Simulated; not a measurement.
# F6ReBi, r2SCAN: a self-consistent calculation at fixed positions

Program: an electronic-structure code (development build), plane waves with its own PAW datasets. The cell is a known structure type with other elements put in, at an estimated volume. It was generated, and needn't be a real material.

## Input

Lengths are in Å, energies in eV and positions fractional. Keys for the starting density, mixing and convergence are left out.

```yaml
crystal:
  lattice:
    - [3.743617, 2.161382, 2.586952]
    - [-3.743617, 2.161382, 2.586952]
    - [0.0, -4.322755, 2.586952]
  atoms:
    - { symbol: F, position: [0.1926, 0.9201, 0.2905] }
    - { symbol: F, position: [0.2905, 0.1926, 0.9201] }
    - { symbol: F, position: [0.9201, 0.2905, 0.1926] }
    - { symbol: F, position: [0.8074, 0.0799, 0.7095] }
    - { symbol: F, position: [0.7095, 0.8074, 0.0799] }
    - { symbol: F, position: [0.0799, 0.7095, 0.8074] }
    - { symbol: Re, position: [0.0, 0.0, 0.0] }
    - { symbol: Bi, position: [0.5, 0.5, 0.5] }
kpoints:
  mp_grid: { grid: [4, 4, 4], shift: [0.0, 0.0, 0.0] }
magnetization:
  spin_polarized: false
scf:
  occupations: { method: fermi_dirac, width: 0.0687 }
  lower_state_search: "off"
hamiltonian:
  pseudopotentials: { kind: paw }
  xc: r2scan
basis:
  ecutwfc: 500
```

## Result

- Free energy: -28145.9081 eV per cell, -3518.2385 eV per atom (its zero depends on the PAW datasets)
- Energy extrapolated to zero smearing: -28145.8409 eV per cell
- Valence electrons: 72
- k-points at the start of the run: 14
- Spin: not polarised

Electrons near each atom are the smooth valence density's integral over a sphere (radii in Å: F 0.96, Re 1.40, Bi 1.40). The spheres may overlap, only waves up to 11 Å⁻¹ are summed, and the values aren't ionic charges.

| Atom | Electrons |
|---|---|
| F 1 | 6.84 |
| F 2 | 6.84 |
| F 3 | 6.84 |
| F 4 | 6.84 |
| F 5 | 6.84 |
| F 6 | 6.84 |
| Re 7 | 16.31 |
| Bi 8 | 12.54 |

Long-wave Fourier components of the smooth valence density, as its integral over the cell times exp(-iG·r), in electrons:

| h k l | d, Å | Re | Im |
|---|---|---|---|
| 0 0 1 | 4.976 | 12.6 | 0.00 |
| 0 1 0 | 4.976 | 12.6 | 0.00 |
| 1 0 0 | 4.976 | 12.6 | 0.00 |
| 1 -1 0 | 3.744 | 19.1 | 0.00 |
| 0 1 -1 | 3.744 | 19.1 | 0.00 |
| 1 0 -1 | 3.744 | 19.1 | 0.00 |
| 0 1 1 | 3.330 | 17.5 | 0.00 |
| 1 0 1 | 3.330 | 17.5 | 0.00 |
| 1 1 0 | 3.330 | 17.5 | 0.00 |
| 1 1 -1 | 2.991 | 5.65 | 0.00 |
| 1 -1 1 | 2.991 | 5.65 | 0.00 |
| 1 -1 -1 | 2.991 | 5.65 | 0.00 |
| 1 1 1 | 2.587 | -24.2 | 0.00 |
| 0 0 2 | 2.488 | 2.24 | 0.00 |

This state isn't known to be the ground state.
